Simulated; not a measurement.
# Mg2Mo2N4, PBE: a self-consistent calculation at fixed positions

Program: an electronic-structure code (development build), plane waves with its own PAW datasets. The cell is disordered. It was generated, and needn't be a real material.

## Input

Lengths are in Å, energies in eV and positions fractional. Keys for the starting density, mixing and convergence are left out.

```yaml
crystal:
  lattice:
    - [4.843901, -0.225505, 0.351504]
    - [-0.915221, 4.498001, 0.200962]
    - [0.00454, -0.55997, 3.774507]
  atoms:
    - { symbol: Mg, position: [0.299952, 0.772252, 0.084034] }
    - { symbol: Mg, position: [0.118247, 0.235031, 0.205578] }
    - { symbol: Mo, position: [0.941175, 0.641089, 0.609089] }
    - { symbol: Mo, position: [0.549025, 0.129644, 0.582405] }
    - { symbol: "N", position: [0.778918, 0.969953, 0.946132] }
    - { symbol: "N", position: [0.504568, 0.656764, 0.61389] }
    - { symbol: "N", position: [0.678079, 0.710398, 0.222974] }
    - { symbol: "N", position: [0.233623, 0.383018, 0.712075] }
kpoints:
  mp_grid: { grid: [4, 4, 5], shift: [0.0, 0.0, 0.0] }
magnetization:
  spin_polarized: false
scf:
  occupations: { method: fermi_dirac }
  lower_state_search: "off"
hamiltonian:
  pseudopotentials: { kind: paw }
  xc: pbe
basis:
  ecutwfc: 420
```

## Result

- Free energy: -15285.5933 eV per cell, -1910.6992 eV per atom (its zero depends on the PAW datasets)
- Energy extrapolated to zero smearing: -15285.5071 eV per cell
- Valence electrons: 68
- k-points at the start of the run: 42
- Spin: not polarised

Electrons near each atom are the smooth valence density's integral over a sphere (radii in Å: Mg 1.40, Mo 1.40, N 1.02). The spheres may overlap, only waves up to 11 Å⁻¹ are summed, and the values aren't ionic charges.

| Atom | Electrons |
|---|---|
| Mg 1 | 10.15 |
| Mg 2 | 9.85 |
| Mo 3 | 13.12 |
| Mo 4 | 12.91 |
| N 5 | 4.93 |
| N 6 | 5.04 |
| N 7 | 4.94 |
| N 8 | 5.02 |

Long-wave Fourier components of the smooth valence density, as the integral over the cell of the density times exp(-iG·r), in electrons:

| h k l | d, Å | Re | Im |
|---|---|---|---|
| 1 0 0 | 4.711 | -1.34 | -2.73 |
| 0 1 0 | 4.444 | 0.26 | 5.82 |
| 0 0 1 | 3.790 | -5.98 | 2.93 |
| 1 -1 0 | 3.694 | -3.50 | 3.59 |
| 1 0 1 | 3.039 | -3.08 | -10.4 |
| 0 1 -1 | 3.012 | 6.01 | 7.15 |
| 1 1 0 | 2.910 | -10.8 | 2.06 |
| 1 0 -1 | 2.874 | 8.71 | -3.60 |
| 1 -1 1 | 2.812 | 9.19 | 5.52 |
| 0 1 1 | 2.771 | 3.91 | 0.77 |
| 1 -1 -1 | 2.505 | -3.99 | 14.8 |
| 2 0 0 | 2.356 | 0.28 | -3.80 |
| 1 1 -1 | 2.330 | 22.1 | -4.19 |
| 2 -1 0 | 2.318 | 12.1 | 1.01 |

This state isn't known to be the ground state.
